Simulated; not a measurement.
# AgO2, a composed functional: a self-consistent calculation at fixed positions

Program: an electronic-structure code (development build), plane waves with its own PAW datasets. The system is an isolated atom, molecule or cluster in a periodic box.

## Input

Lengths are in Å, energies in eV and positions fractional. Keys for the starting density, mixing and convergence are left out.

```yaml
crystal:
  lattice:
    - [10.020913, 0.0, 0.0]
    - [0.0, 10.020913, 0.0]
    - [0.0, 0.0, 10.020913]
  atoms:
    - { symbol: Ag, position: [0.5, 0.5, 0.5] }
    - { symbol: O, position: [0.378531678, 0.621468322, 0.378531678] }
    - { symbol: O, position: [0.621468322, 0.621468322, 0.621468322] }
kpoints:
  mp_grid: { grid: [1, 1, 1], shift: [0.0, 0.0, 0.0] }
magnetization:
  spin_polarized: false
scf:
  occupations: { method: fermi_dirac }
  lower_state_search: "off"
hamiltonian:
  pseudopotentials: { kind: paw }
  xc: { exchange: r2scan, correlation: pbe }
basis:
  ecutwfc: 500
```

## Result

- Free energy: -8728.3030 eV per cell, -2909.4343 eV per atom (its zero depends on the PAW datasets)
- Energy extrapolated to zero smearing: -8728.1540 eV per cell
- Valence electrons: 31
- k-points at the start of the run: 1
- Spin: not polarised

Electrons near each atom are the smooth valence density's integral over a sphere (radii in Å: Ag 1.40, O 0.95). The spheres may overlap, only waves up to 11 Å⁻¹ are summed, and the values aren't ionic charges.

| Atom | Electrons |
|---|---|
| Ag 1 | 17.78 |
| O 2 | 5.27 |
| O 3 | 5.27 |

Long-wave Fourier components of the smooth valence density, as its integral over the cell times exp(-iG·r), in electrons:

| h k l | d, Å | Re | Im |
|---|---|---|---|
| 0 0 1 | 10.021 | -26.5 | 0.00 |
| 0 1 0 | 10.021 | -26.5 | 8.51 |
| 1 0 0 | 10.021 | -26.5 | 0.00 |
| 0 1 1 | 7.086 | 23.2 | -5.97 |
| 0 1 -1 | 7.086 | 23.2 | -5.97 |
| 1 0 1 | 7.086 | 17.6 | 0.00 |
| 1 0 -1 | 7.086 | 28.8 | 0.00 |
| 1 1 0 | 7.086 | 23.2 | -5.97 |
| 1 -1 0 | 7.086 | 23.2 | 5.97 |
| 1 1 1 | 5.786 | -16.8 | 0.45 |
| 1 1 -1 | 5.786 | -24.6 | 7.89 |
| 1 -1 1 | 5.786 | -16.8 | -0.45 |
| 1 -1 -1 | 5.786 | -24.6 | -7.89 |
| 0 0 2 | 5.011 | 16.4 | 0.00 |

This state isn't known to be the ground state.
